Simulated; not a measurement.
# NaLi9, PBE: a self-consistent calculation at fixed positions

Program: an electronic-structure code (development build), plane waves with its own PAW datasets. The cell is a known structure type with other elements put in, then strained and with its atoms displaced. It was generated, and needn't be a real material.

## Input

Lengths are in Å, energies in eV and positions fractional. Keys for the starting density, mixing and convergence are left out.

```yaml
crystal:
  lattice:
    - [4.115485, -0.065508, -0.163462]
    - [-2.114474, 3.792472, -0.027419]
    - [-2.443604, 1.00306, 9.160955]
  atoms:
    - { symbol: Na, position: [0.526443, 0.541272, 0.493585] }
    - { symbol: Li, position: [0.599263, 0.376384, 0.765704] }
    - { symbol: Li, position: [0.948014, 0.047294, 0.808747] }
    - { symbol: Li, position: [0.720009, 0.195215, 0.2992] }
    - { symbol: Li, position: [0.621091, 0.28074, 0.02897] }
    - { symbol: Li, position: [0.854275, 0.162, 0.555373] }
    - { symbol: Li, position: [0.243042, 0.787881, 0.65472] }
    - { symbol: Li, position: [0.043745, 0.917196, 0.171839] }
    - { symbol: Li, position: [0.359638, 0.678364, 0.948425] }
    - { symbol: Li, position: [0.150734, 0.821875, 0.414002] }
kpoints:
  mp_grid: { grid: [5, 5, 2], shift: [0.5, 0.5, 0.0] }
magnetization:
  spin_polarized: false
scf:
  occupations: { method: fermi_dirac }
  lower_state_search: "off"
hamiltonian:
  pseudopotentials: { kind: paw }
  xc: pbe
basis:
  ecutwfc: 420
```

## Result

- Free energy: -3323.9457 eV per cell, -332.3946 eV per atom (its zero depends on the PAW datasets)
- Energy extrapolated to zero smearing: -3323.8855 eV per cell
- Valence electrons: 36
- k-points at the start of the run: 26
- Spin: not polarised

Electrons near each atom are the smooth valence density's integral over a sphere (radii in Å: Na 1.40, Li 1.40). The spheres may overlap, only waves up to 11 Å⁻¹ are summed, and the values aren't ionic charges.

| Atom | Electrons |
|---|---|
| Na 1 | 8.64 |
| Li 2 | 2.85 |
| Li 3 | 2.83 |
| Li 4 | 2.77 |
| Li 5 | 2.70 |
| Li 6 | 2.98 |
| Li 7 | 2.95 |
| Li 8 | 2.65 |
| Li 9 | 2.69 |
| Li 10 | 2.93 |

Long-wave Fourier components of the smooth valence density, as its integral over the cell times exp(-iG·r), in electrons:

| h k l | d, Å | Re | Im |
|---|---|---|---|
| 0 0 1 | 9.081 | -8.05 | 2.17 |
| 0 0 2 | 4.541 | 6.46 | 1.03 |
| 0 1 0 | 3.749 | -2.75 | 0.81 |
| 1 -1 -1 | 3.642 | -2.34 | -1.87 |
| 0 1 1 | 3.562 | 4.84 | -3.73 |
| 1 0 -1 | 3.521 | 2.98 | 0.34 |
| 1 -1 0 | 3.493 | 2.89 | -1.49 |
| 1 0 0 | 3.475 | -5.38 | 2.12 |
| 0 1 -1 | 3.377 | 4.61 | -0.94 |
| 1 -1 -2 | 3.278 | 5.43 | 2.12 |
| 1 0 -2 | 3.119 | -7.55 | 1.01 |
| 0 0 3 | 3.027 | -5.58 | -1.34 |
| 1 0 1 | 3.026 | 4.19 | -1.75 |
| 0 1 2 | 3.005 | -7.85 | 1.56 |

This state isn't known to be the ground state.
